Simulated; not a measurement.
# B4COCl6, a composed functional: a self-consistent calculation at fixed positions

Program: an electronic-structure code (development build), plane waves with its own PAW datasets. The cell matches entry 7111137 of the Crystallography Open Database, at 1.029 times its volume per atom.

## Input

Lengths are in Å, energies in eV and positions fractional. Keys for the starting density, mixing and convergence are left out.

```yaml
crystal:
  lattice:
    - [5.627741, 3.24918, 2.552592]
    - [-5.627741, 3.24918, 2.552592]
    - [0.0, -6.49836, 2.552592]
  atoms:
    - { symbol: B, position: [0.3011, 0.301, 0.3011] }
    - { symbol: B, position: [0.3183, 0.3183, 0.0671] }
    - { symbol: B, position: [0.0671, 0.3183, 0.3183] }
    - { symbol: B, position: [0.3183, 0.0671, 0.3183] }
    - { symbol: C, position: [0.5047, 0.5046, 0.5047] }
    - { symbol: O, position: [0.6484, 0.6483, 0.6484] }
    - { symbol: Cl, position: [0.11823, 0.11824, 0.79823] }
    - { symbol: Cl, position: [0.79823, 0.11823, 0.11824] }
    - { symbol: Cl, position: [0.11824, 0.79823, 0.11823] }
    - { symbol: Cl, position: [0.5373, 0.5373, 0.0806] }
    - { symbol: Cl, position: [0.0806, 0.5373, 0.5373] }
    - { symbol: Cl, position: [0.5373, 0.0806, 0.5373] }
kpoints:
  mp_grid: { grid: [3, 3, 3], shift: [0.0, 0.0, 0.0] }
magnetization:
  spin_polarized: false
scf:
  occupations: { method: gaussian, width: 0.0163 }
  lower_state_search: "off"
hamiltonian:
  pseudopotentials: { kind: paw }
  xc: { exchange: rpbe, correlation: vwn5 }
basis:
  ecutwfc: 420
```

## Result

- Free energy: -8095.8875 eV per cell, -674.6573 eV per atom (its zero depends on the PAW datasets)
- Energy extrapolated to zero smearing: -8095.8875 eV per cell
- Valence electrons: 64
- k-points at the start of the run: 10
- Spin: not polarised

Electrons near each atom are the smooth valence density's integral over a sphere (radii in Å: B 1.15, C 1.06, O 0.95, Cl 1.28). The spheres may overlap, only waves up to 11 Å⁻¹ are summed, and the values aren't ionic charges.

| Atom | Electrons |
|---|---|
| B 1 | 3.73 |
| B 2 | 3.27 |
| B 3 | 3.27 |
| B 4 | 3.27 |
| C 5 | 5.18 |
| O 6 | 6.07 |
| Cl 7 | 6.37 |
| Cl 8 | 6.37 |
| Cl 9 | 6.37 |
| Cl 10 | 6.37 |
| Cl 11 | 6.37 |
| Cl 12 | 6.37 |

Long-wave Fourier components of the smooth valence density, as its integral over the cell times exp(-iG·r), in electrons:

| h k l | d, Å | Re | Im |
|---|---|---|---|
| 0 0 1 | 6.022 | -3.05 | -5.58 |
| 1 0 0 | 6.022 | -3.05 | -5.58 |
| 0 1 0 | 6.022 | -3.05 | -5.58 |
| 1 0 -1 | 5.628 | 8.93 | 0.00 |
| 0 1 -1 | 5.628 | 8.93 | 0.01 |
| 1 -1 0 | 5.628 | 8.93 | -0.01 |
| 1 -1 -1 | 4.112 | 7.13 | -4.26 |
| 1 1 -1 | 4.112 | 7.13 | 4.26 |
| 1 -1 1 | 4.112 | 7.13 | 4.27 |
| 0 1 1 | 3.564 | 1.56 | -0.55 |
| 1 1 0 | 3.564 | 1.56 | -0.55 |
| 1 0 1 | 3.564 | 1.56 | -0.55 |
| 1 0 -2 | 3.320 | -14.3 | -1.79 |
| 2 0 -1 | 3.320 | -14.3 | 1.79 |

This state isn't known to be the ground state.
